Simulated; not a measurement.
# Sc2Si2Sm2, PBE: a self-consistent calculation at fixed positions

Program: an electronic-structure code (development build), plane waves with its own PAW datasets. The cell is strained, with displaced atoms. It was generated, and needn't be a real material.

## Input

Lengths are in Å, energies in eV and positions fractional. Keys for the starting density, mixing and convergence are left out.

```yaml
crystal:
  lattice:
    - [-0.007595, 4.319161, 0.004748]
    - [4.305687, -0.007595, 0.011869]
    - [2.127344, 2.147101, -7.905358]
  atoms:
    - { symbol: Sc, position: [0.508111, 0.031291, 0.996853] }
    - { symbol: Sc, position: [0.967342, 0.508714, 0.005746] }
    - { symbol: Si, position: [0.093714, 0.11295, 0.76546] }
    - { symbol: Si, position: [0.849714, 0.85548, 0.227977] }
    - { symbol: Sm, position: [0.325563, 0.35138, 0.343255], spin: 5.0 }
    - { symbol: Sm, position: [0.663169, 0.69209, 0.651776], spin: 5.0 }
kpoints:
  mp_grid: { grid: [4, 4, 3], shift: [0.5, 0.0, 0.0] }
magnetization:
  spin_polarized: true
scf:
  occupations: { method: fermi_dirac }
hamiltonian:
  pseudopotentials: { kind: paw }
  xc: pbe
basis:
  ecutwfc: 420
```

## Result

- Free energy: -22035.5608 eV per cell, -3672.5935 eV per atom (its zero depends on the PAW datasets)
- Energy extrapolated to zero smearing: -22035.2806 eV per cell
- Valence electrons: 62
- k-points at the start of the run: 24
- Spin: collinear
- Total spin moment of the cell: about 12.1 μB

Electrons near each atom are the smooth valence density's integral over a sphere (radii in Å: Sc 1.40, Si 1.40, Sm 1.40). The spheres may overlap, only waves up to 11 Å⁻¹ are summed, and the values aren't ionic charges. The spin moments are the program's own, from other spheres that don't overlap.

| Atom | Electrons | Spin moment, μB |
|---|---|---|
| Sc 1 | 9.62 | 0.05 |
| Sc 2 | 9.63 | 0.06 |
| Si 3 | 3.31 | -0.07 |
| Si 4 | 3.37 | -0.06 |
| Sm 5 | 13.73 | 5.60 |
| Sm 6 | 13.71 | 5.63 |

Long-wave Fourier components of the smooth valence density, as its integral over the cell times exp(-iG·r), in electrons:

| h k l | d, Å | Re | Im |
|---|---|---|---|
| 0 0 1 | 7.914 | 4.54 | -0.40 |
| 1 0 0 | 4.169 | -8.09 | 2.25 |
| 1 0 1 | 4.164 | -6.78 | 1.80 |
| 0 1 0 | 4.160 | -7.88 | 0.69 |
| 0 1 1 | 4.149 | -6.71 | 1.03 |
| 0 0 2 | 3.957 | 3.52 | -0.68 |
| 1 0 -1 | 3.346 | 17.1 | 2.22 |
| 0 1 -1 | 3.345 | 16.8 | -4.39 |
| 1 0 2 | 3.338 | 17.3 | 1.89 |
| 0 1 2 | 3.327 | 17.3 | -2.40 |
| 1 -1 0 | 3.055 | 7.40 | 0.67 |
| 1 1 1 | 3.044 | 7.33 | -0.05 |
| 1 -1 1 | 2.852 | -21.0 | -4.08 |
| 1 -1 -1 | 2.848 | -20.5 | -3.90 |

This state isn't known to be the ground state. An open f shell has many self-consistent states, and a run often ends in a higher one.
